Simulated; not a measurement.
# Pr2Se2As4, r2SCAN: a self-consistent calculation at fixed positions

Program: an electronic-structure code (development build), plane waves with its own PAW datasets. The cell is a known structure type with other elements put in, at an estimated volume. It was generated, and needn't be a real material.

## Input

Lengths are in Å, energies in eV and positions fractional. Keys for the starting density, mixing and convergence are left out.

```yaml
crystal:
  lattice:
    - [3.983792, 0.0, 0.0]
    - [1.991896, -11.699934, 0.0]
    - [0.0, 0.0, -3.993139]
  atoms:
    - { symbol: Pr, position: [0.17723, 0.64554, 0.75] }
    - { symbol: Pr, position: [0.82277, 0.35446, 0.25] }
    - { symbol: Se, position: [0.29641, 0.40718, 0.75] }
    - { symbol: Se, position: [0.70359, 0.59282, 0.25] }
    - { symbol: As, position: [0.92758, 0.14484, 0.75] }
    - { symbol: As, position: [0.07242, 0.85516, 0.25] }
    - { symbol: As, position: [0.57262, 0.85476, 0.75] }
    - { symbol: As, position: [0.42738, 0.14524, 0.25] }
kpoints:
  mp_grid: { grid: [5, 2, 5], shift: [0.0, 0.5, 0.0] }
magnetization:
  spin_polarized: false
scf:
  occupations: { method: fermi_dirac }
  lower_state_search: standard
hamiltonian:
  pseudopotentials: { kind: paw }
  xc: r2scan
basis:
  ecutwfc: 500
```

## Result

- Free energy: -44317.1547 eV per cell, -5539.6443 eV per atom (its zero depends on the PAW datasets)
- Energy extrapolated to zero smearing: -44316.8688 eV per cell
- Valence electrons: 118
- k-points at the start of the run: 15
- Spin: not polarised

Electrons near each atom are the smooth valence density's integral over a sphere (radii in Å: Pr 1.40, Se 1.40, As 1.40). The spheres may overlap, only waves up to 11 Å⁻¹ are summed, and the values aren't ionic charges.

| Atom | Electrons |
|---|---|
| Pr 1 | 10.46 |
| Pr 2 | 10.46 |
| Se 3 | 15.26 |
| Se 4 | 15.26 |
| As 5 | 13.81 |
| As 6 | 13.81 |
| As 7 | 13.80 |
| As 8 | 13.80 |

Long-wave Fourier components of the smooth valence density, as its integral over the cell times exp(-iG·r), in electrons:

| h k l | d, Å | Re | Im |
|---|---|---|---|
| 0 1 0 | 11.700 | -5.11 | 0.00 |
| 0 2 0 | 5.850 | -7.10 | 0.00 |
| 1 0 0 | 3.927 | -0.52 | 0.00 |
| 1 1 0 | 3.927 | -0.52 | 0.00 |
| 0 3 0 | 3.900 | -23.8 | 0.00 |
| 0 1 1 | 3.779 | 2.01 | 0.00 |
| 0 1 -1 | 3.779 | -2.01 | 0.00 |
| 1 2 0 | 3.548 | 5.14 | 0.00 |
| 1 -1 0 | 3.548 | 5.14 | 0.00 |
| 0 2 1 | 3.298 | -9.14 | 0.00 |
| 0 2 -1 | 3.298 | 9.14 | 0.00 |
| 1 3 0 | 3.034 | -13.3 | 0.00 |
| 1 -2 0 | 3.034 | -13.3 | 0.00 |
| 0 4 0 | 2.925 | -58.0 | 0.00 |

This state isn't known to be the ground state.
